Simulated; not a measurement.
# Ru4Si2Mg2S8, a composed functional: a self-consistent calculation at fixed positions

Program: an electronic-structure code (development build), plane waves with its own PAW datasets. The cell is a known structure type with other elements put in, then strained and with its atoms displaced. It was generated, and needn't be a real material.

## Input

Lengths are in Å, energies in eV and positions fractional. Keys for the starting density, mixing and convergence are left out.

```yaml
crystal:
  lattice:
    - [7.570612, -0.104862, 0.008786]
    - [-0.089403, 6.315178, -0.02196]
    - [0.007178, -0.021044, 6.093646]
  atoms:
    - { symbol: Ru, position: [0.264106, 0.190266, 0.497024] }
    - { symbol: Ru, position: [0.236326, 0.80818, 0.989486] }
    - { symbol: Ru, position: [0.756254, 0.181778, 0.48285] }
    - { symbol: Ru, position: [0.731204, 0.836261, 0.991628] }
    - { symbol: Si, position: [0.99421, 0.326121, 0.996873] }
    - { symbol: Si, position: [0.515625, 0.682321, 0.527909] }
    - { symbol: Mg, position: [0.998424, 0.665457, 0.511565] }
    - { symbol: Mg, position: [0.458611, 0.327884, 0.044696] }
    - { symbol: S, position: [0.232806, 0.184862, 0.111474] }
    - { symbol: S, position: [0.253574, 0.794034, 0.633021] }
    - { symbol: S, position: [0.752365, 0.120842, 0.134226] }
    - { symbol: S, position: [0.717623, 0.843798, 0.618112] }
    - { symbol: S, position: [0.022159, 0.321094, 0.720915] }
    - { symbol: S, position: [0.501933, 0.709877, 0.165792] }
    - { symbol: S, position: [0.007595, 0.625391, 0.155644] }
    - { symbol: S, position: [0.537041, 0.347467, 0.625068] }
kpoints:
  mp_grid: { grid: [3, 3, 3], shift: [0.5, 0.0, 0.0] }
magnetization:
  spin_polarized: false
scf:
  occupations: { method: fermi_dirac, width: 0.0783 }
  lower_state_search: "off"
hamiltonian:
  pseudopotentials: { kind: paw }
  xc:
    exchange: { pbe: { weight: 1.0, kappa: 0.944, mu: 0.1703 } }
    correlation: pbesol
basis:
  ecutwfc: 420
```

## Result

- Free energy: -35671.8650 eV per cell, -2229.4916 eV per atom (its zero depends on the PAW datasets)
- Energy extrapolated to zero smearing: -35671.7574 eV per cell
- Valence electrons: 140
- k-points at the start of the run: 14
- Spin: not polarised

Electrons near each atom are the smooth valence density's integral over a sphere (radii in Å: Ru 1.40, Si 1.40, Mg 1.40, S 1.32). The spheres may overlap, only waves up to 11 Å⁻¹ are summed, and the values aren't ionic charges.

| Atom | Electrons |
|---|---|
| Ru 1 | 15.02 |
| Ru 2 | 15.31 |
| Ru 3 | 15.49 |
| Ru 4 | 15.70 |
| Si 5 | 4.80 |
| Si 6 | 4.25 |
| Mg 7 | 9.41 |
| Mg 8 | 9.47 |
| S 9 | 5.78 |
| S 10 | 5.70 |
| S 11 | 6.11 |
| S 12 | 5.94 |
| S 13 | 5.97 |
| S 14 | 5.72 |
| S 15 | 5.66 |
| S 16 | 5.69 |

Long-wave Fourier components of the smooth valence density, as its integral over the cell times exp(-iG·r), in electrons:

| h k l | d, Å | Re | Im |
|---|---|---|---|
| 1 0 0 | 7.568 | -1.31 | -1.70 |
| 0 1 0 | 6.313 | 12.0 | -0.13 |
| 0 0 1 | 6.093 | 0.74 | -1.28 |
| 1 -1 0 | 4.916 | -1.65 | -1.50 |
| 1 1 0 | 4.783 | -4.21 | 13.6 |
| 1 0 1 | 4.751 | -6.42 | -0.76 |
| 1 0 -1 | 4.741 | -8.93 | -6.50 |
| 0 1 -1 | 4.399 | 5.59 | 24.6 |
| 0 1 1 | 4.369 | -1.36 | 23.7 |
| 1 -1 1 | 3.839 | 4.84 | 4.22 |
| 1 -1 -1 | 3.813 | 6.54 | 6.18 |
| 2 0 0 | 3.784 | -27.6 | -2.96 |
| 1 1 -1 | 3.769 | -1.03 | -0.42 |
| 1 1 1 | 3.755 | 5.89 | -0.03 |

This state isn't known to be the ground state.
